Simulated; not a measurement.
# Rb2Cl6S4, a composed functional: a self-consistent calculation at fixed positions

Program: an electronic-structure code (development build), plane waves with its own PAW datasets. The cell is a known structure type with other elements put in, at an estimated volume. It was generated, and needn't be a real material.

## Input

Lengths are in Å, energies in eV and positions fractional. Keys for the starting density, mixing and convergence are left out.

```yaml
crystal:
  lattice:
    - [0.0, 4.282166, 0.0]
    - [8.047668, -2.141083, 0.0]
    - [3.438239, 0.0, -8.41257]
  atoms:
    - { symbol: Rb, position: [0.1354, 0.2708, 0.9574] }
    - { symbol: Rb, position: [0.8646, 0.7292, 0.0426] }
    - { symbol: Cl, position: [0.5942, 0.1884, 0.3623] }
    - { symbol: Cl, position: [0.4058, 0.8116, 0.6377] }
    - { symbol: Cl, position: [0.689, 0.378, 0.5705] }
    - { symbol: Cl, position: [0.311, 0.622, 0.4295] }
    - { symbol: Cl, position: [0.0609, 0.1218, 0.5968] }
    - { symbol: Cl, position: [0.9391, 0.8782, 0.4032] }
    - { symbol: S, position: [0.477, 0.954, 0.2485] }
    - { symbol: S, position: [0.523, 0.046, 0.7515] }
    - { symbol: S, position: [0.1921, 0.3842, 0.3247] }
    - { symbol: S, position: [0.8079, 0.6158, 0.6753] }
kpoints:
  mp_grid: { grid: [5, 3, 2], shift: [0.0, 0.0, 0.5] }
magnetization:
  spin_polarized: false
scf:
  occupations: { method: methfessel_paxton, width: 0.0154 }
  lower_state_search: "off"
hamiltonian:
  pseudopotentials: { kind: paw }
  xc: { exchange: r2scan, correlation: pbesol }
basis:
  ecutwfc: 500
```

## Result

- Free energy: -16716.4041 eV per cell, -1393.0337 eV per atom (its zero depends on the PAW datasets)
- Energy extrapolated to zero smearing: -16716.4041 eV per cell
- Valence electrons: 84
- k-points at the start of the run: 15
- Spin: not polarised

Electrons near each atom are the smooth valence density's integral over a sphere (radii in Å: Rb 1.40, Cl 1.28, S 1.32). The spheres may overlap, only waves up to 11 Å⁻¹ are summed, and the values aren't ionic charges.

| Atom | Electrons |
|---|---|
| Rb 1 | 7.45 |
| Rb 2 | 7.45 |
| Cl 3 | 6.13 |
| Cl 4 | 6.13 |
| Cl 5 | 6.14 |
| Cl 6 | 6.14 |
| Cl 7 | 6.16 |
| Cl 8 | 6.16 |
| S 9 | 5.06 |
| S 10 | 5.06 |
| S 11 | 5.04 |
| S 12 | 5.04 |

Long-wave Fourier components of the smooth valence density, as its integral over the cell times exp(-iG·r), in electrons:

| h k l | d, Å | Re | Im |
|---|---|---|---|
| 0 0 1 | 8.413 | -20.2 | 0.00 |
| 0 1 0 | 7.449 | 4.93 | 0.00 |
| 0 1 1 | 7.058 | 0.07 | 0.00 |
| 0 1 -1 | 4.755 | -1.02 | 0.00 |
| 0 1 2 | 4.455 | -0.49 | 0.00 |
| 0 0 2 | 4.206 | 5.24 | 0.00 |
| 0 2 1 | 4.014 | -0.74 | 0.00 |
| 1 0 1 | 3.860 | 3.91 | 0.00 |
| 1 -1 -1 | 3.860 | 3.90 | 0.00 |
| 0 2 0 | 3.725 | -8.96 | 0.00 |
| 1 0 -1 | 3.553 | 8.39 | 0.00 |
| 1 -1 1 | 3.553 | 8.39 | 0.00 |
| 0 2 2 | 3.529 | -14.7 | 0.00 |
| 1 1 1 | 3.313 | -2.64 | 0.00 |

This state isn't known to be the ground state.
